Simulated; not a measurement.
# MnPdSb, HSE06: a self-consistent calculation at fixed positions

Program: an electronic-structure code (development build), plane waves with its own PAW datasets. The cell is a known structure type with other elements put in, at an estimated volume. It was generated, and needn't be a real material.

## Input

Lengths are in Å, energies in eV and positions fractional. Keys for the starting density, mixing and convergence are left out.

```yaml
crystal:
  lattice:
    - [0.0, 3.138373, 3.138373]
    - [3.138373, 0.0, 3.138373]
    - [3.138373, 3.138373, 0.0]
  atoms:
    - { symbol: Mn, position: [0.5, 0.5, 0.5] }
    - { symbol: Pd, position: [0.25, 0.25, 0.25] }
    - { symbol: Sb, position: [0.0, 0.0, 0.0] }
kpoints:
  mp_grid: { grid: [3, 3, 3], shift: [0, 0, 0] }
magnetization:
  spin_polarized: false
scf:
  occupations: { method: fermi_dirac }
hamiltonian:
  pseudopotentials: { kind: paw }
  xc: hse06
basis:
  ecutwfc: 420
```

## Result

The hybrid ran on the mesh above. Its free energy and density were then corrected to a 5×5×5 mesh, by adding the change that a PBE run showed between the two meshes.

- Free energy: -17358.8877 eV per cell, -5786.2959 eV per atom (its zero depends on the PAW datasets)
- Valence electrons: 48
- k-points at the start of the run: 4
- Spin: not polarised

Electrons near each atom are the smooth valence density's integral over a sphere (radii in Å: Mn 1.40, Pd 1.40, Sb 1.40). The spheres may overlap, only waves up to 11 Å⁻¹ are summed, and the values aren't ionic charges.

| Atom | Electrons |
|---|---|
| Mn 1 | 14.05 |
| Pd 2 | 17.49 |
| Sb 3 | 13.12 |

Long-wave Fourier components of the smooth valence density, as its integral over the cell times exp(-iG·r), in electrons:

| h k l | d, Å | Re | Im |
|---|---|---|---|
| 0 0 1 | 3.624 | -1.26 | -13.3 |
| 0 1 0 | 3.624 | -1.26 | -13.3 |
| 1 0 0 | 3.624 | -1.26 | -13.3 |
| 1 1 1 | 3.624 | -1.26 | 13.3 |
| 0 1 1 | 3.138 | 7.75 | 0.00 |
| 1 0 1 | 3.138 | 7.75 | 0.00 |
| 1 1 0 | 3.138 | 7.75 | 0.00 |
| 0 1 -1 | 2.219 | 23.4 | 0.00 |
| 1 0 -1 | 2.219 | 23.4 | 0.00 |
| 1 1 2 | 2.219 | 23.4 | 0.00 |
| 1 2 1 | 2.219 | 23.4 | 0.00 |
| 1 -1 0 | 2.219 | 23.4 | 0.00 |
| 2 1 1 | 2.219 | 23.4 | 0.00 |
| 0 1 2 | 1.893 | -1.68 | 6.62 |

This state isn't known to be the ground state.
